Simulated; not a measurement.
# Pb2Te2, PBE: a self-consistent calculation at fixed positions

Program: an electronic-structure code (development build), plane waves with its own PAW datasets. The cell is a crystal's, with a point defect. It was generated, and needn't be a real material.

## Input

Lengths are in Å, energies in eV and positions fractional. Keys for the starting density, mixing and convergence are left out.

```yaml
crystal:
  lattice:
    - [-3.044239, 6.115548, 3.047306]
    - [3.153642, 0.044501, 3.067707]
    - [3.185427, 3.12201, 0.012716]
  atoms:
    - { symbol: Pb, position: [0.004621, 0.011159, 0.97049] }
    - { symbol: Te, position: [0.49464, 0.474695, 0.086722] }
    - { symbol: Te, position: [0.250647, 0.744441, 0.47371] }
    - { symbol: Pb, position: [0.738915, 0.245871, 0.51542] }
kpoints:
  mp_grid: { grid: [3, 5, 5], shift: [0.0, 0.0, 0.0] }
magnetization:
  spin_polarized: false
scf:
  occupations: { method: fermi_dirac, width: 0.117 }
  lower_state_search: "off"
hamiltonian:
  pseudopotentials: { kind: paw }
  xc: pbe
basis:
  ecutwfc: 420
```

## Result

- Free energy: -37772.2639 eV per cell, -9443.0660 eV per atom (its zero depends on the PAW datasets)
- Energy extrapolated to zero smearing: -37772.2424 eV per cell
- Valence electrons: 60
- k-points at the start of the run: 38
- Spin: not polarised

Electrons near each atom are the smooth valence density's integral over a sphere (radii in Å: Pb 1.40, Te 1.40). The spheres may overlap, only waves up to 11 Å⁻¹ are summed, and the values aren't ionic charges.

| Atom | Electrons |
|---|---|
| Pb 1 | 12.04 |
| Te 2 | 14.14 |
| Te 3 | 14.12 |
| Pb 4 | 12.06 |

Long-wave Fourier components of the smooth valence density, as its integral over the cell times exp(-iG·r), in electrons:

| h k l | d, Å | Re | Im |
|---|---|---|---|
| 1 0 0 | 7.059 | -2.94 | -2.91 |
| 0 1 1 | 3.809 | 1.63 | 3.44 |
| 1 0 1 | 3.741 | -2.70 | 8.66 |
| 0 1 0 | 3.695 | -2.02 | -0.37 |
| 1 1 1 | 3.612 | -0.49 | -5.05 |
| 0 0 1 | 3.593 | -1.51 | -4.85 |
| 1 -1 0 | 3.545 | -0.08 | -0.94 |
| 2 0 0 | 3.529 | 0.04 | -0.93 |
| 1 -1 -1 | 3.141 | 33.9 | 1.97 |
| 2 0 1 | 3.078 | 33.2 | -1.62 |
| 1 1 0 | 3.056 | 34.0 | 2.10 |
| 1 0 -1 | 2.844 | 2.04 | -4.49 |
| 2 1 1 | 2.834 | -2.69 | 4.95 |
| 2 -1 0 | 2.817 | -0.71 | 2.84 |

This state isn't known to be the ground state.
